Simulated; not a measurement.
# Pd2Si2Yb, a composed functional: a self-consistent calculation at fixed positions

Program: an electronic-structure code (development build), plane waves with its own PAW datasets. The cell is a known structure type with other elements put in, then strained and with its atoms displaced. It was generated, and needn't be a real material.

## Input

Lengths are in Å, energies in eV and positions fractional. Keys for the starting density, mixing and convergence are left out.

```yaml
crystal:
  lattice:
    - [-0.0067, 4.030461, 0.072855]
    - [4.041157, -0.0067, 0.001625]
    - [2.015275, 1.924312, -4.667754]
  atoms:
    - { symbol: Pd, position: [0.788092, 0.291948, 0.474061] }
    - { symbol: Pd, position: [0.242848, 0.759187, 0.529371] }
    - { symbol: Si, position: [0.377285, 0.362218, 0.277762] }
    - { symbol: Si, position: [0.622598, 0.644477, 0.769493] }
    - { symbol: Yb, position: [0.994769, 0.983097, 0.005914] }
kpoints:
  mp_grid: { grid: [5, 5, 4], shift: [0.0, 0.0, 0.0] }
magnetization:
  spin_polarized: false
scf:
  occupations: { method: fermi_dirac }
  lower_state_search: standard
hamiltonian:
  pseudopotentials: { kind: paw }
  xc: { exchange: r2scan, correlation: pbesol }
basis:
  ecutwfc: 500
```

## Result

- Free energy: -29091.0204 eV per cell, -5818.2041 eV per atom (its zero depends on the PAW datasets)
- Energy extrapolated to zero smearing: -29090.9474 eV per cell
- Valence electrons: 68
- k-points at the start of the run: 51
- Spin: not polarised

Electrons near each atom are the smooth valence density's integral over a sphere (radii in Å: Pd 1.40, Si 1.40, Yb 1.40). The spheres may overlap, only waves up to 11 Å⁻¹ are summed, and the values aren't ionic charges.

| Atom | Electrons |
|---|---|
| Pd 1 | 17.94 |
| Pd 2 | 17.93 |
| Si 3 | 4.32 |
| Si 4 | 3.99 |
| Yb 5 | 22.13 |

Long-wave Fourier components of the smooth valence density, as its integral over the cell times exp(-iG·r), in electrons:

| h k l | d, Å | Re | Im |
|---|---|---|---|
| 0 0 1 | 4.703 | -9.41 | -0.42 |
| 1 0 0 | 3.753 | 19.7 | 0.25 |
| 0 1 0 | 3.714 | 13.3 | 2.46 |
| 0 1 1 | 3.712 | 13.7 | 2.08 |
| 1 0 1 | 3.655 | 16.7 | 0.19 |
| 1 -1 0 | 2.858 | -4.61 | -2.56 |
| 1 1 1 | 2.848 | -3.87 | 7.27 |
| 1 0 -1 | 2.519 | 9.20 | 1.68 |
| 0 1 -1 | 2.478 | 20.4 | 1.37 |
| 0 1 2 | 2.476 | 19.8 | -0.61 |
| 1 -1 -1 | 2.470 | 33.5 | 0.92 |
| 1 1 0 | 2.465 | 32.4 | -2.84 |
| 1 0 2 | 2.431 | 11.0 | -0.32 |
| 1 -1 1 | 2.415 | 32.7 | -0.54 |

This state isn't known to be the ground state.
